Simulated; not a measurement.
# F8Sc2Li2, r2SCAN: a self-consistent calculation at fixed positions

Program: an electronic-structure code (development build), plane waves with its own PAW datasets. The cell is strained, with displaced atoms. It was generated, and needn't be a real material.

## Input

Lengths are in Å, energies in eV and positions fractional. Keys for the starting density, mixing and convergence are left out.

```yaml
crystal:
  lattice:
    - [0.04411, 4.737066, 0.122833]
    - [4.820344, 0.04411, -0.009994]
    - [2.442334, 2.266352, -4.952977]
  atoms:
    - { symbol: F, position: [0.103943, 0.295213, 0.935224] }
    - { symbol: F, position: [0.845401, 0.958232, 0.405346] }
    - { symbol: F, position: [0.466621, 0.755305, 0.909687] }
    - { symbol: F, position: [0.212936, 0.636431, 0.40061] }
    - { symbol: F, position: [0.907134, 0.684046, 0.073319] }
    - { symbol: F, position: [0.201872, 0.042053, 0.575765] }
    - { symbol: F, position: [0.545018, 0.227785, 0.063008] }
    - { symbol: F, position: [0.750223, 0.366441, 0.584319] }
    - { symbol: Sc, position: [0.861943, 0.629809, 0.753242] }
    - { symbol: Sc, position: [0.139233, 0.382557, 0.23773] }
    - { symbol: Li, position: [0.339811, 0.111159, 0.742152] }
    - { symbol: Li, position: [0.663118, 0.895657, 0.232111] }
kpoints:
  mp_grid: { grid: [4, 4, 4], shift: [0.5, 0.0, 0.0] }
magnetization:
  spin_polarized: false
scf:
  occupations: { method: fermi_dirac, width: 0.1093 }
  lower_state_search: "off"
hamiltonian:
  pseudopotentials: { kind: paw }
  xc: r2scan
basis:
  ecutwfc: 500
```

## Result

- Free energy: -11191.6325 eV per cell, -932.6360 eV per atom (its zero depends on the PAW datasets)
- Energy extrapolated to zero smearing: -11191.6325 eV per cell
- Valence electrons: 84
- k-points at the start of the run: 32
- Spin: not polarised

Electrons near each atom are the smooth valence density's integral over a sphere (radii in Å: F 0.96, Sc 1.40, Li 1.40). The spheres may overlap, only waves up to 11 Å⁻¹ are summed, and the values aren't ionic charges.

| Atom | Electrons |
|---|---|
| F 1 | 6.82 |
| F 2 | 6.84 |
| F 3 | 6.83 |
| F 4 | 6.82 |
| F 5 | 6.84 |
| F 6 | 6.85 |
| F 7 | 6.82 |
| F 8 | 6.79 |
| Sc 9 | 9.99 |
| Sc 10 | 10.17 |
| Li 11 | 5.80 |
| Li 12 | 4.99 |

Long-wave Fourier components of the smooth valence density, as its integral over the cell times exp(-iG·r), in electrons:

| h k l | d, Å | Re | Im |
|---|---|---|---|
| 0 0 1 | 5.005 | 2.15 | -0.47 |
| 1 0 0 | 4.364 | 12.8 | -0.58 |
| 0 1 1 | 4.351 | -9.06 | -0.41 |
| 0 1 0 | 4.334 | -7.11 | 0.12 |
| 1 0 1 | 4.196 | -11.6 | -2.67 |
| 1 1 1 | 3.409 | 5.09 | 0.13 |
| 1 -1 0 | 3.346 | -1.17 | -2.25 |
| 1 1 0 | 2.862 | -13.4 | 0.84 |
| 1 -1 -1 | 2.833 | -12.8 | 1.77 |
| 1 0 -1 | 2.794 | -2.81 | 3.39 |
| 1 1 2 | 2.775 | 10.9 | 1.80 |
| 0 1 2 | 2.749 | -5.52 | -2.59 |
| 0 1 -1 | 2.737 | -4.90 | -0.65 |
| 1 -1 1 | 2.732 | 14.2 | 3.29 |

This state isn't known to be the ground state.
